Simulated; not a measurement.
# Li5F6Re, r2SCAN: a self-consistent calculation at fixed positions

Program: an electronic-structure code (development build), plane waves with its own PAW datasets. The cell is a known structure type with other elements put in, then strained and with its atoms displaced. It was generated, and needn't be a real material.

## Input

Lengths are in Å, energies in eV and positions fractional. Keys for the starting density, mixing and convergence are left out.

```yaml
crystal:
  lattice:
    - [2.64282, 4.532195, -0.109779]
    - [2.540413, -4.472756, 0.073352]
    - [1.813413, 0.119376, -4.953638]
  atoms:
    - { symbol: Li, position: [0.632208, 0.277256, 0.002461] }
    - { symbol: Li, position: [0.320893, 0.670066, 0.010361] }
    - { symbol: Li, position: [0.813701, 0.176793, 0.499627] }
    - { symbol: Li, position: [0.156422, 0.771061, 0.480437] }
    - { symbol: F, position: [0.634866, 0.903979, 0.238174] }
    - { symbol: F, position: [0.096038, 0.371352, 0.761274] }
    - { symbol: F, position: [0.411006, 0.078852, 0.764522] }
    - { symbol: F, position: [0.914669, 0.625918, 0.218485] }
    - { symbol: F, position: [0.781091, 0.787356, 0.763409] }
    - { symbol: F, position: [0.23696, 0.223921, 0.210103] }
    - { symbol: Li, position: [0.481531, 0.506118, 0.494213] }
    - { symbol: Re, position: [0.979117, 0.989236, 0.003071] }
kpoints:
  mp_grid: { grid: [4, 4, 4], shift: [0.0, 0.0, 0.5] }
magnetization:
  spin_polarized: false
scf:
  occupations: { method: fermi_dirac }
  lower_state_search: "off"
hamiltonian:
  pseudopotentials: { kind: paw }
  xc: r2scan
basis:
  ecutwfc: 500
```

## Result

- Free energy: -16767.2686 eV per cell, -1397.2724 eV per atom (its zero depends on the PAW datasets)
- Energy extrapolated to zero smearing: -16767.1861 eV per cell
- Valence electrons: 72
- k-points at the start of the run: 32
- Spin: not polarised

Electrons near each atom are the smooth valence density's integral over a sphere (radii in Å: Li 1.40, F 0.96, Re 1.40). The spheres may overlap, only waves up to 11 Å⁻¹ are summed, and the values aren't ionic charges.

| Atom | Electrons |
|---|---|
| Li 1 | 3.17 |
| Li 2 | 3.03 |
| Li 3 | 2.93 |
| Li 4 | 2.82 |
| F 5 | 6.96 |
| F 6 | 6.85 |
| F 7 | 6.78 |
| F 8 | 6.87 |
| F 9 | 6.84 |
| F 10 | 6.82 |
| Li 11 | 3.22 |
| Re 12 | 15.44 |

Long-wave Fourier components of the smooth valence density, as its integral over the cell times exp(-iG·r), in electrons:

| h k l | d, Å | Re | Im |
|---|---|---|---|
| 0 0 1 | 4.938 | 14.6 | -0.47 |
| 1 -1 0 | 4.499 | 14.0 | 1.95 |
| 1 0 0 | 4.286 | 11.3 | 1.92 |
| 0 1 0 | 4.259 | 13.0 | 1.14 |
| 1 0 1 | 3.939 | 11.2 | -0.29 |
| 0 1 1 | 3.814 | 13.4 | 0.49 |
| 1 -1 1 | 3.394 | 7.94 | -2.21 |
| 1 -1 -1 | 3.261 | 9.98 | 0.78 |
| 0 1 -1 | 2.845 | 4.61 | -0.98 |
| 1 0 -1 | 2.812 | 4.91 | 0.92 |
| 1 1 1 | 2.562 | 2.02 | 0.89 |
| 2 -1 0 | 2.560 | 6.12 | 2.17 |
| 1 -2 0 | 2.543 | 4.61 | -0.53 |
| 1 0 2 | 2.528 | 2.50 | -1.87 |

This state isn't known to be the ground state.
